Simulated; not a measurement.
# LuF, r2SCAN: a self-consistent calculation at fixed positions

Program: an electronic-structure code (development build), plane waves with its own PAW datasets. The cell is a known structure type with other elements put in, at an estimated volume. It was generated, and needn't be a real material.

## Input

Lengths are in Å, energies in eV and positions fractional. Keys for the starting density, mixing and convergence are left out.

```yaml
crystal:
  lattice:
    - [0.0, 2.466346, 2.466346]
    - [2.466346, 0.0, 2.466346]
    - [2.466346, 2.466346, 0.0]
  atoms:
    - { symbol: Lu, position: [0.0, 0.0, 0.0] }
    - { symbol: F, position: [0.5, 0.5, 0.5] }
kpoints:
  mp_grid: { grid: [6, 6, 6], shift: [0.0, 0.0, 0.0] }
magnetization:
  spin_polarized: false
scf:
  occupations: { method: fermi_dirac }
  lower_state_search: "off"
hamiltonian:
  pseudopotentials: { kind: paw }
  xc: r2scan
basis:
  ecutwfc: 500
```

## Result

- Free energy: -15554.3161 eV per cell, -7777.1581 eV per atom (its zero depends on the PAW datasets)
- Energy extrapolated to zero smearing: -15554.2897 eV per cell
- Valence electrons: 32
- k-points at the start of the run: 16
- Spin: not polarised

Electrons near each atom are the smooth valence density's integral over a sphere (radii in Å: Lu 1.40, F 0.96). The spheres may overlap, only waves up to 11 Å⁻¹ are summed, and the values aren't ionic charges.

| Atom | Electrons |
|---|---|
| Lu 1 | 22.94 |
| F 2 | 6.76 |

Long-wave Fourier components of the smooth valence density, as its integral over the cell times exp(-iG·r), in electrons:

| h k l | d, Å | Re | Im |
|---|---|---|---|
| 0 0 1 | 2.848 | 11.4 | 0.00 |
| 0 1 0 | 2.848 | 11.4 | 0.00 |
| 1 0 0 | 2.848 | 11.4 | 0.00 |
| 1 1 1 | 2.848 | 11.4 | 0.00 |
| 0 1 1 | 2.466 | 19.8 | 0.00 |
| 1 0 1 | 2.466 | 19.8 | 0.00 |
| 1 1 0 | 2.466 | 19.8 | 0.00 |
| 0 1 -1 | 1.744 | 14.2 | 0.00 |
| 1 0 -1 | 1.744 | 14.2 | 0.00 |
| 1 1 2 | 1.744 | 14.2 | 0.00 |
| 1 2 1 | 1.744 | 14.2 | 0.00 |
| 1 -1 0 | 1.744 | 14.2 | 0.00 |
| 2 1 1 | 1.744 | 14.2 | 0.00 |
| 1 1 -1 | 1.487 | 5.79 | 0.00 |

This state isn't known to be the ground state.
